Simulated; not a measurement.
# Cl4Be2, PBE: a self-consistent calculation at fixed positions

Program: an electronic-structure code (development build), plane waves with its own PAW datasets. The cell is a slab in vacuum. It was generated, and needn't be a real material.

## Input

Lengths are in Å, energies in eV and positions fractional. Keys for the starting density, mixing and convergence are left out.

```yaml
crystal:
  lattice:
    - [5.957169, 0.0, 0.0]
    - [2.013719, -4.697545, 0.0]
    - [0.0, 0.0, 12.151957]
  atoms:
    - { symbol: Cl, position: [0.858774, 0.359571, 0.229666] }
    - { symbol: Cl, position: [0.609399, 0.965402, 0.151531] }
    - { symbol: Cl, position: [0.377131, 0.51566, 0.344002] }
    - { symbol: Cl, position: [0.168316, 0.7191, 0.03588] }
    - { symbol: Be, position: [0.657482, 0.161047, 0.297818] }
    - { symbol: Be, position: [0.902287, 0.087115, 0.097464] }
kpoints:
  mp_grid: { grid: [4, 4, 1], shift: [0.0, 0.0, 0.0] }
magnetization:
  spin_polarized: false
scf:
  occupations: { method: fermi_dirac }
  lower_state_search: "off"
hamiltonian:
  pseudopotentials: { kind: paw }
  xc: pbe
basis:
  ecutwfc: 420
```

## Result

- Free energy: -4508.9275 eV per cell, -751.4879 eV per atom (its zero depends on the PAW datasets)
- Energy extrapolated to zero smearing: -4508.9275 eV per cell
- Valence electrons: 32
- k-points at the start of the run: 10
- Spin: not polarised

Electrons near each atom are the smooth valence density's integral over a sphere (radii in Å: Cl 1.28, Be 1.31). The spheres may overlap, only waves up to 11 Å⁻¹ are summed, and the values aren't ionic charges.

| Atom | Electrons |
|---|---|
| Cl 1 | 6.28 |
| Cl 2 | 6.24 |
| Cl 3 | 6.22 |
| Cl 4 | 6.18 |
| Be 5 | 2.04 |
| Be 6 | 1.82 |

Long-wave Fourier components of the smooth valence density, as its integral over the cell times exp(-iG·r), in electrons:

| h k l | d, Å | Re | Im |
|---|---|---|---|
| 0 0 1 | 12.152 | 8.51 | -21.9 |
| 0 0 2 | 6.076 | -5.29 | -4.75 |
| 1 0 0 | 5.475 | -1.90 | 0.30 |
| 1 0 1 | 4.992 | 7.61 | 3.10 |
| 1 0 -1 | 4.992 | -0.06 | -2.59 |
| 0 1 0 | 4.697 | -3.35 | 1.56 |
| 1 1 0 | 4.563 | 5.88 | 4.94 |
| 0 1 1 | 4.382 | 2.47 | 7.65 |
| 0 1 -1 | 4.382 | 7.60 | 1.98 |
| 1 1 1 | 4.271 | 0.80 | -0.32 |
| 1 1 -1 | 4.271 | -1.52 | 4.53 |
| 1 0 2 | 4.067 | 7.72 | -10.1 |
| 1 0 -2 | 4.067 | -2.96 | -5.22 |
| 0 0 3 | 4.051 | 2.23 | -0.99 |

This state isn't known to be the ground state.
